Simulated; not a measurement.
# Ca4Ge4Al4, r2SCAN: a self-consistent calculation at fixed positions

Program: an electronic-structure code (development build), plane waves with its own PAW datasets. The cell is a known structure type with other elements put in, at an estimated volume. It was generated, and needn't be a real material.

## Input

Lengths are in Å, energies in eV and positions fractional. Keys for the starting density, mixing and convergence are left out.

```yaml
crystal:
  lattice:
    - [7.457545, 0.0, 0.0]
    - [0.0, 4.416744, 0.0]
    - [0.0, 0.0, 8.295262]
  atoms:
    - { symbol: Ca, position: [0.01945, 0.25, 0.68077] }
    - { symbol: Ca, position: [0.48055, 0.75, 0.18077] }
    - { symbol: Ca, position: [0.51945, 0.25, 0.81923] }
    - { symbol: Ca, position: [0.98055, 0.75, 0.31923] }
    - { symbol: Ge, position: [0.27073, 0.25, 0.38565] }
    - { symbol: Ge, position: [0.22927, 0.75, 0.88565] }
    - { symbol: Ge, position: [0.77073, 0.25, 0.11435] }
    - { symbol: Ge, position: [0.72927, 0.75, 0.61435] }
    - { symbol: Al, position: [0.14423, 0.25, 0.06378] }
    - { symbol: Al, position: [0.35577, 0.75, 0.56378] }
    - { symbol: Al, position: [0.64423, 0.25, 0.43622] }
    - { symbol: Al, position: [0.85577, 0.75, 0.93622] }
kpoints:
  mp_grid: { grid: [3, 4, 2], shift: [0.0, 0.0, 0.0] }
magnetization:
  spin_polarized: false
scf:
  occupations: { method: fermi_dirac }
  lower_state_search: "off"
hamiltonian:
  pseudopotentials: { kind: paw }
  xc: r2scan
basis:
  ecutwfc: 500
```

## Result

- Free energy: -26665.4152 eV per cell, -2222.1179 eV per atom (its zero depends on the PAW datasets)
- Energy extrapolated to zero smearing: -26665.3354 eV per cell
- Valence electrons: 108
- k-points at the start of the run: 12
- Spin: not polarised

Electrons near each atom are the smooth valence density's integral over a sphere (radii in Å: Ca 1.40, Ge 1.40, Al 1.40). The spheres may overlap, only waves up to 11 Å⁻¹ are summed, and the values aren't ionic charges.

| Atom | Electrons |
|---|---|
| Ca 1 | 8.47 |
| Ca 2 | 8.47 |
| Ca 3 | 8.47 |
| Ca 4 | 8.47 |
| Ge 5 | 12.96 |
| Ge 6 | 12.96 |
| Ge 7 | 12.96 |
| Ge 8 | 12.96 |
| Al 9 | 1.91 |
| Al 10 | 1.91 |
| Al 11 | 1.91 |
| Al 12 | 1.91 |

Long-wave Fourier components of the smooth valence density, as the integral over the cell of the density times exp(-iG·r), in electrons:

| h k l | d, Å | Re | Im |
|---|---|---|---|
| 1 0 1 | 5.546 | -4.38 | 0.00 |
| 1 0 -1 | 5.546 | -4.38 | 0.00 |
| 0 0 2 | 4.148 | -8.56 | 0.00 |
| 0 1 1 | 3.899 | -6.43 | 0.00 |
| 0 1 -1 | 3.899 | 6.43 | 0.00 |
| 2 0 0 | 3.729 | -17.6 | 0.00 |
| 1 0 2 | 3.625 | 37.7 | 0.00 |
| 1 0 -2 | 3.625 | -37.7 | 0.00 |
| 1 1 1 | 3.455 | 30.3 | 0.00 |
| 1 1 -1 | 3.455 | 30.3 | 0.00 |
| 1 -1 1 | 3.455 | -30.3 | 0.00 |
| 1 -1 -1 | 3.455 | -30.3 | 0.00 |
| 2 0 1 | 3.401 | 11.3 | 0.00 |
| 2 0 -1 | 3.401 | -11.3 | 0.00 |

This state isn't known to be the ground state.
